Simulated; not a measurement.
# La3BiF6CuSn, a composed functional: a self-consistent calculation at fixed positions

Program: an electronic-structure code (development build), plane waves with its own PAW datasets. The cell is a stack of two films. It was generated, and needn't be a real material.

## Input

Lengths are in Å, energies in eV and positions fractional. Keys for the starting density, mixing and convergence are left out.

```yaml
crystal:
  lattice:
    - [5.153195, -0.132245, -0.059425]
    - [0.136699, -5.29481, 0.046926]
    - [-0.103137, -0.07879, 9.496101]
  atoms:
    - { symbol: La, position: [0.355619, 0.190252, 0.433958] }
    - { symbol: La, position: [0.884839, 0.215446, 0.128771] }
    - { symbol: La, position: [0.836588, 0.714632, 0.415088] }
    - { symbol: Bi, position: [0.36879, 0.675899, 0.126626] }
    - { symbol: F, position: [0.753492, 0.677546, 0.954549] }
    - { symbol: F, position: [0.168858, 0.4706, 0.772036] }
    - { symbol: F, position: [0.710362, 0.240638, 0.623987] }
    - { symbol: F, position: [0.859076, 0.055058, 0.887409] }
    - { symbol: F, position: [0.96396, 0.811928, 0.640286] }
    - { symbol: F, position: [0.363082, 0.942723, 0.809854] }
    - { symbol: Cu, position: [0.534819, 0.63609, 0.731726] }
    - { symbol: Sn, position: [0.08385, 0.136488, 0.693153] }
kpoints:
  mp_grid: { grid: [4, 4, 2], shift: [0.5, 0.5, 0.0] }
magnetization:
  spin_polarized: false
scf:
  occupations: { method: fermi_dirac }
  lower_state_search: "off"
hamiltonian:
  pseudopotentials: { kind: paw }
  xc: { exchange: r2scan, correlation: pbe }
basis:
  ecutwfc: 500
```

## Result

- Free energy: -48730.9211 eV per cell, -4060.9101 eV per atom (its zero depends on the PAW datasets)
- Energy extrapolated to zero smearing: -48730.8351 eV per cell
- Valence electrons: 123
- k-points at the start of the run: 16
- Spin: not polarised

Electrons near each atom are the smooth valence density's integral over a sphere (radii in Å: La 1.40, Bi 1.40, F 0.96, Cu 1.40, Sn 1.40). The spheres may overlap, only waves up to 11 Å⁻¹ are summed, and the values aren't ionic charges.

| Atom | Electrons |
|---|---|
| La 1 | 8.26 |
| La 2 | 8.03 |
| La 3 | 8.20 |
| Bi 4 | 12.77 |
| F 5 | 6.67 |
| F 6 | 6.77 |
| F 7 | 6.76 |
| F 8 | 6.72 |
| F 9 | 6.84 |
| F 10 | 6.77 |
| Cu 11 | 18.13 |
| Sn 12 | 12.70 |

Long-wave Fourier components of the smooth valence density, as its integral over the cell times exp(-iG·r), in electrons:

| h k l | d, Å | Re | Im |
|---|---|---|---|
| 0 0 1 | 9.493 | -1.37 | 34.4 |
| 0 1 0 | 5.289 | -0.77 | 12.5 |
| 1 0 0 | 5.147 | -2.38 | 3.39 |
| 0 0 2 | 4.747 | -22.7 | -14.2 |
| 0 1 1 | 4.656 | -6.41 | 12.1 |
| 0 1 -1 | 4.585 | -0.35 | 7.02 |
| 1 0 -1 | 4.569 | -2.22 | 1.27 |
| 1 0 1 | 4.482 | -4.04 | 0.42 |
| 1 1 0 | 3.788 | 13.1 | -18.7 |
| 1 -1 0 | 3.597 | 19.5 | 17.3 |
| 0 1 2 | 3.565 | 4.19 | 1.25 |
| 1 0 -2 | 3.530 | 10.9 | 14.7 |
| 1 1 -1 | 3.523 | -4.10 | -12.6 |
| 1 1 1 | 3.513 | 21.7 | -3.42 |

This state isn't known to be the ground state.
